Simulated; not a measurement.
# Co2O4, PBE +U: a self-consistent calculation at fixed positions

Program: an electronic-structure code (development build), plane waves with its own PAW datasets. The cell is a known structure type with other elements put in, at an estimated volume. It was generated, and needn't be a real material.

## Input

Lengths are in Å, energies in eV and positions fractional. Keys for the starting density, mixing and convergence are left out.

```yaml
crystal:
  lattice:
    - [4.3797488, 0.0, 0.0]
    - [0.0, 4.3797488, 0.0]
    - [0.0, 0.0, 2.87903522]
  atoms:
    - { symbol: Co, position: [0.0, 0.0, 0.0], spin: 5.0 }
    - { symbol: Co, position: [0.5, 0.5, 0.5], spin: 5.0 }
    - { symbol: O, position: [0.304, 0.304, 0.0] }
    - { symbol: O, position: [0.696, 0.696, 0.0] }
    - { symbol: O, position: [0.804, 0.196, 0.5] }
    - { symbol: O, position: [0.196, 0.804, 0.5] }
kpoints:
  mp_grid: { grid: [4, 4, 6], shift: [0.0, 0.0, 0.0] }
magnetization:
  spin_polarized: true
scf:
  occupations: { method: gaussian, width: 0.0131 }
hamiltonian:
  pseudopotentials: { kind: paw }
  xc: pbe
  hubbard:
    projectors: all-electron-ortho-atomic
    sites: [{ species: Co, l: d, u_eff: 3.89 }]
basis:
  ecutwfc: 420
```

## Result

- Free energy: -12512.1702 eV per cell, -2085.3617 eV per atom (its zero depends on the PAW datasets)
- Energy extrapolated to zero smearing: -12512.1701 eV per cell
- Valence electrons: 58
- k-points at the start of the run: 24
- Spin: collinear
- Total spin moment of the cell: about 2.0 μB

Electrons near each atom are the smooth valence density's integral over a sphere (radii in Å: Co 1.39, O 0.95). The spheres may overlap, only waves up to 11 Å⁻¹ are summed, and the values aren't ionic charges. The spin moments are the program's own, from other spheres that don't overlap.

| Atom | Electrons | Spin moment, μB |
|---|---|---|
| Co 1 | 17.98 | 0.38 |
| Co 2 | 17.98 | 0.38 |
| O 3 | 5.62 | 0.27 |
| O 4 | 5.62 | 0.27 |
| O 5 | 5.62 | 0.27 |
| O 6 | 5.62 | 0.27 |

Long-wave Fourier components of the smooth valence density, as the integral over the cell of the density times exp(-iG·r), in electrons:

| h k l | d, Å | Re | Im |
|---|---|---|---|
| 1 1 0 | 3.097 | 27.1 | 0.00 |
| 1 -1 0 | 3.097 | 27.1 | 0.00 |
| 0 1 1 | 2.406 | 16.9 | 0.00 |
| 0 1 -1 | 2.406 | 16.9 | 0.00 |
| 1 0 1 | 2.406 | 16.9 | 0.00 |
| 1 0 -1 | 2.406 | 16.9 | 0.00 |
| 0 2 0 | 2.190 | 10.1 | 0.00 |
| 2 0 0 | 2.190 | 10.1 | 0.00 |
| 1 1 1 | 2.109 | -11.3 | 0.00 |
| 1 1 -1 | 2.109 | -11.3 | 0.00 |
| 1 -1 1 | 2.109 | 11.3 | 0.00 |
| 1 -1 -1 | 2.109 | 11.3 | 0.00 |
| 1 2 0 | 1.959 | 6.89 | 0.00 |
| 1 -2 0 | 1.959 | -6.89 | 0.00 |

This state isn't known to be the ground state.
